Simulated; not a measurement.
# Ni3Se4, r2SCAN +U: a self-consistent calculation at fixed positions

Program: an electronic-structure code (development build), plane waves with its own PAW datasets. The cell matches entry 9009244 of the Crystallography Open Database, at 0.961 times its volume per atom.

## Input

Lengths are in Å, energies in eV and positions fractional. Keys for the starting density, mixing and convergence are left out.

```yaml
crystal:
  lattice:
    - [5.99407538, 1.79230254, 0.0]
    - [5.99407538, -1.79230254, 0.0]
    - [8.87218864, 0.0, -5.25326686]
  atoms:
    - { symbol: Ni, position: [0.0, 0.0, 0.0] }
    - { symbol: Ni, position: [0.0, 0.0, 0.75] }
    - { symbol: Ni, position: [0.0, 0.0, 0.25] }
    - { symbol: Se, position: [0.33333, 0.33333, 0.542] }
    - { symbol: Se, position: [0.66667, 0.66667, 0.458] }
    - { symbol: Se, position: [0.33333, 0.33333, 0.042] }
    - { symbol: Se, position: [0.66667, 0.66667, 0.958] }
kpoints:
  mp_grid: { grid: [6, 6, 4], shift: [0.5, 0.5, 0.5] }
magnetization:
  spin_polarized: false
scf:
  occupations: { method: fermi_dirac, width: 0.0258 }
  lower_state_search: "off"
hamiltonian:
  pseudopotentials: { kind: paw }
  xc: r2scan
  hubbard: { projectors: atomic, sites: [{ species: Ni, l: d, u_eff: 4.85 }] }
basis:
  ecutwfc: 500
```

## Result

- Free energy: -39444.7879 eV per cell, -5634.9697 eV per atom (its zero depends on the PAW datasets)
- Energy extrapolated to zero smearing: -39444.7843 eV per cell
- Valence electrons: 118
- k-points at the start of the run: 42
- Spin: not polarised

Electrons near each atom are the smooth valence density's integral over a sphere (radii in Å: Ni 1.38, Se 1.40). The spheres may overlap, only waves up to 11 Å⁻¹ are summed, and the values aren't ionic charges.

| Atom | Electrons |
|---|---|
| Ni 1 | 18.07 |
| Ni 2 | 17.98 |
| Ni 3 | 17.98 |
| Se 4 | 15.09 |
| Se 5 | 15.09 |
| Se 6 | 15.17 |
| Se 7 | 15.17 |

Eigenvalues of the Hubbard occupation matrices (for one spin):

- Ni 1 3d: 0.81 0.86 0.97 0.97 0.97
- Ni 2 3d: 0.80 0.81 0.98 0.98 0.98
- Ni 3 3d: 0.80 0.81 0.98 0.98 0.98

Long-wave Fourier components of the smooth valence density, as its integral over the cell times exp(-iG·r), in electrons:

| h k l | d, Å | Re | Im |
|---|---|---|---|
| 1 1 1 | 5.257 | 16.3 | 0.00 |
| 0 0 1 | 5.253 | 16.2 | 0.00 |
| 1 1 2 | 5.155 | -16.0 | 0.00 |
| 0 1 1 | 3.386 | 14.4 | 0.00 |
| 1 0 1 | 3.386 | 14.4 | 0.00 |
| 0 1 0 | 3.091 | 19.5 | 0.00 |
| 1 0 0 | 3.091 | 19.5 | 0.00 |
| 1 1 0 | 3.054 | 19.5 | 0.00 |
| 2 2 3 | 2.996 | 13.6 | 0.00 |
| 1 1 3 | 2.994 | 13.7 | 0.00 |
| 1 2 2 | 2.652 | 21.6 | 0.00 |
| 2 1 2 | 2.652 | 21.6 | 0.00 |
| 0 1 2 | 2.651 | -47.3 | 0.00 |
| 1 0 2 | 2.651 | -47.3 | 0.00 |

This state isn't known to be the ground state.
